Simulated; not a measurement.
# O8Pb2H2, PBE: a self-consistent calculation at fixed positions

Program: an electronic-structure code (development build), plane waves with its own PAW datasets. The cell is a crystal's, with a point defect. It was generated, and needn't be a real material.

## Input

Lengths are in Å, energies in eV and positions fractional. Keys for the starting density, mixing and convergence are left out.

```yaml
crystal:
  lattice:
    - [-0.041992, 5.043495, 0.007234]
    - [5.191839, -0.041992, -0.030085]
    - [2.607992, 2.492801, -5.673823]
  atoms:
    - { symbol: O, position: [0.898784, 0.620503, 0.747401] }
    - { symbol: Pb, position: [0.105714, 0.375667, 0.24113] }
    - { symbol: H, position: [0.379799, 0.124889, 0.739676] }
    - { symbol: H, position: [0.654467, 0.873073, 0.253313] }
    - { symbol: O, position: [0.171936, 0.277859, 0.897809] }
    - { symbol: O, position: [0.769152, 0.932314, 0.404999] }
    - { symbol: O, position: [0.417832, 0.781988, 0.926905] }
    - { symbol: O, position: [0.316542, 0.649301, 0.404522] }
    - { symbol: O, position: [0.833454, 0.71488, 0.094697] }
    - { symbol: O, position: [0.213496, 0.070971, 0.588453] }
    - { symbol: O, position: [0.578342, 0.207909, 0.080024] }
    - { symbol: Pb, position: [0.675868, 0.340682, 0.58984] }
kpoints:
  mp_grid: { grid: [4, 4, 3], shift: [0.0, 0.5, 0.0] }
magnetization:
  spin_polarized: false
scf:
  occupations: { method: fermi_dirac }
  lower_state_search: "off"
hamiltonian:
  pseudopotentials: { kind: paw }
  xc: pbe
basis:
  ecutwfc: 420
```

## Result

- Free energy: -28351.1076 eV per cell, -2362.5923 eV per atom (its zero depends on the PAW datasets)
- Energy extrapolated to zero smearing: -28350.8599 eV per cell
- Valence electrons: 78
- k-points at the start of the run: 24
- Spin: not polarised

Electrons near each atom are the smooth valence density's integral over a sphere (radii in Å: O 0.95, Pb 1.40, H 0.66). The spheres may overlap, only waves up to 11 Å⁻¹ are summed, and the values aren't ionic charges.

| Atom | Electrons |
|---|---|
| O 1 | 5.09 |
| Pb 2 | 11.92 |
| H 3 | 0.64 |
| H 4 | 0.45 |
| O 5 | 5.27 |
| O 6 | 5.36 |
| O 7 | 5.26 |
| O 8 | 5.25 |
| O 9 | 5.26 |
| O 10 | 5.26 |
| O 11 | 5.21 |
| Pb 12 | 12.06 |

Long-wave Fourier components of the smooth valence density, as its integral over the cell times exp(-iG·r), in electrons:

| h k l | d, Å | Re | Im |
|---|---|---|---|
| 0 0 1 | 5.662 | -4.04 | -3.00 |
| 0 1 1 | 4.740 | 0.22 | 5.85 |
| 0 1 0 | 4.698 | -8.69 | -8.06 |
| 1 0 0 | 4.611 | 2.31 | 1.05 |
| 1 0 1 | 4.602 | -1.97 | -8.86 |
| 1 -1 0 | 3.647 | -2.35 | 0.85 |
| 1 1 1 | 3.588 | -3.94 | 6.03 |
| 1 -1 -1 | 3.080 | -14.9 | 2.61 |
| 0 1 2 | 3.070 | -2.93 | 3.39 |
| 1 -1 1 | 3.052 | 17.0 | 2.34 |
| 1 1 2 | 3.039 | 15.1 | -2.23 |
| 0 1 -1 | 3.036 | -1.89 | 1.21 |
| 1 0 -1 | 3.026 | 1.02 | 0.29 |
| 1 1 0 | 3.022 | -9.21 | -0.16 |

This state isn't known to be the ground state.
